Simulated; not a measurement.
# PbTiO3S, HSE06: a self-consistent calculation at fixed positions

Program: an electronic-structure code (development build), plane waves with its own PAW datasets. The cell is a crystal's, with a point defect. It was generated, and needn't be a real material.

## Input

Lengths are in Å, energies in eV and positions fractional. Keys for the starting density, mixing and convergence are left out.

```yaml
crystal:
  lattice:
    - [4.144932, 0.059539, 0.029936]
    - [0.059539, 4.254094, -0.12213]
    - [0.031993, -0.130525, 4.54451]
  atoms:
    - { symbol: Pb, position: [0.981204, 0.991366, 0.025229], spin: 0.0 }
    - { symbol: Ti, position: [0.481147, 0.458187, 0.5732], spin: 1.0 }
    - { symbol: O, position: [0.498841, 0.522717, 0.167281], spin: 0.0 }
    - { symbol: O, position: [0.481312, 0.013683, 0.628943], spin: 0.0 }
    - { symbol: O, position: [0.012927, 0.53733, 0.615495], spin: 0.0 }
    - { symbol: S, position: [0.159347, 0.011502, 0.513507], spin: 0.0 }
kpoints:
  mp_grid: { grid: [3, 3, 2], shift: [0, 0, 0] }
magnetization:
  spin_polarized: true
scf:
  occupations: { method: fermi_dirac }
hamiltonian:
  pseudopotentials: { kind: paw }
  xc: hse06
basis:
  ecutwfc: 420
```

## Result

The hybrid ran on the mesh above. Its free energy and density were then corrected to a 4×4×4 mesh, by adding the change that a PBE run showed between the two meshes.

- Free energy: -17008.9893 eV per cell, -2834.8315 eV per atom (its zero depends on the PAW datasets)
- Valence electrons: 50
- k-points at the start of the run: 10
- Spin: collinear, with every site's spin moment under 0.01 μB

Electrons near each atom are the smooth valence density's integral over a sphere (radii in Å: Pb 1.40, Ti 1.40, O 0.95, S 1.32). The spheres may overlap, only waves up to 11 Å⁻¹ are summed, and the values aren't ionic charges.

| Atom | Electrons |
|---|---|
| Pb 1 | 12.09 |
| Ti 2 | 11.54 |
| O 3 | 5.61 |
| O 4 | 6.13 |
| O 5 | 5.68 |
| S 6 | 7.16 |

Long-wave Fourier components of the smooth valence density, as its integral over the cell times exp(-iG·r), in electrons:

| h k l | d, Å | Re | Im |
|---|---|---|---|
| 0 0 1 | 4.538 | -7.24 | 5.39 |
| 0 1 0 | 4.247 | -0.12 | -0.60 |
| 1 0 0 | 4.143 | -2.06 | -4.14 |
| 0 1 -1 | 3.195 | 8.32 | 2.06 |
| 1 0 1 | 3.084 | 11.1 | 4.25 |
| 1 0 -1 | 3.037 | 8.66 | 4.98 |
| 0 1 1 | 3.016 | 10.2 | 2.31 |
| 1 1 0 | 3.010 | 11.0 | 2.44 |
| 1 -1 0 | 2.924 | 11.6 | -3.33 |
| 1 1 -1 | 2.543 | 9.51 | 6.57 |
| 1 -1 1 | 2.517 | 8.74 | -3.00 |
| 1 1 1 | 2.475 | 5.32 | -7.58 |
| 1 -1 -1 | 2.403 | 4.62 | 10.2 |
| 0 0 2 | 2.269 | 8.00 | -16.4 |

This state isn't known to be the ground state. A hybrid can settle in a wrong state on a partly filled d or f shell, so these values are doubtful.
